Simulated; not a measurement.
# B4Tm2, r2SCAN: a self-consistent calculation at fixed positions

Program: an electronic-structure code (development build), plane waves with its own PAW datasets. The cell matches entry 1510846 of the Crystallography Open Database, at 0.981 times its volume per atom.

## Input

Lengths are in Å, energies in eV and positions fractional. Keys for the starting density, mixing and convergence are left out.

```yaml
crystal:
  lattice:
    - [1.61818259, 2.80276994, 0.0]
    - [-1.61818259, 2.80276994, 3.72321592]
    - [3.23636518, 0.0, 3.72321592]
  atoms:
    - { symbol: B, position: [0.25, 0.4167, 0.0833] }
    - { symbol: B, position: [0.75, 0.9167, 0.5833] }
    - { symbol: B, position: [0.24995, 0.08335, 0.41665] }
    - { symbol: B, position: [0.74995, 0.58335, 0.91665] }
    - { symbol: Tm, position: [0.0, 0.0, 0.0], spin: 2.0 }
    - { symbol: Tm, position: [0.5, 0.5, 0.5], spin: -2.0 }
kpoints:
  mp_grid: { grid: [6, 4, 4], shift: [0.5, 0.0, 0.0] }
magnetization:
  spin_polarized: true
scf:
  occupations: { method: fermi_dirac }
hamiltonian:
  pseudopotentials: { kind: paw }
  xc: r2scan
basis:
  ecutwfc: 500
```

## Result

- Free energy: -26475.6219 eV per cell, -4412.6036 eV per atom (its zero depends on the PAW datasets)
- Energy extrapolated to zero smearing: -26475.5720 eV per cell
- Valence electrons: 58
- k-points at the start of the run: 48
- Spin: collinear
- Total spin moment of the cell: about 0.0 μB

Electrons near each atom are the smooth valence density's integral over a sphere (radii in Å: B 1.15, Tm 1.40). The spheres may overlap, only waves up to 11 Å⁻¹ are summed, and the values aren't ionic charges. The spin moments are the program's own, from other spheres that don't overlap.

| Atom | Electrons | Spin moment, μB |
|---|---|---|
| B 1 | 3.05 | 0.00 |
| B 2 | 3.05 | 0.00 |
| B 3 | 3.05 | 0.00 |
| B 4 | 3.05 | 0.00 |
| Tm 5 | 21.07 | 1.87 |
| Tm 6 | 21.07 | -1.87 |

Long-wave Fourier components of the smooth valence density, as its integral over the cell times exp(-iG·r), in electrons:

| h k l | d, Å | Re | Im |
|---|---|---|---|
| 0 1 1 | 3.723 | 27.6 | 0.00 |
| 0 1 -1 | 2.803 | 27.4 | 0.00 |
| 1 0 1 | 2.803 | 27.4 | 0.00 |
| 1 1 0 | 2.803 | 27.4 | 0.00 |
| 0 2 0 | 2.239 | 26.9 | 0.00 |
| 1 -1 0 | 2.239 | 26.9 | 0.00 |
| 0 0 2 | 2.239 | 26.9 | 0.00 |
| 1 1 2 | 2.239 | 26.9 | 0.00 |
| 1 0 -1 | 2.239 | 26.9 | 0.00 |
| 1 2 1 | 2.239 | 26.9 | 0.00 |
| 0 2 2 | 1.862 | 22.4 | 0.00 |
| 1 -1 2 | 1.618 | 18.2 | 0.00 |
| 1 2 -1 | 1.618 | 18.2 | 0.00 |
| 2 1 1 | 1.618 | 18.2 | 0.00 |

This state isn't known to be the ground state. An open f shell has many self-consistent states, and a run often ends in a higher one.
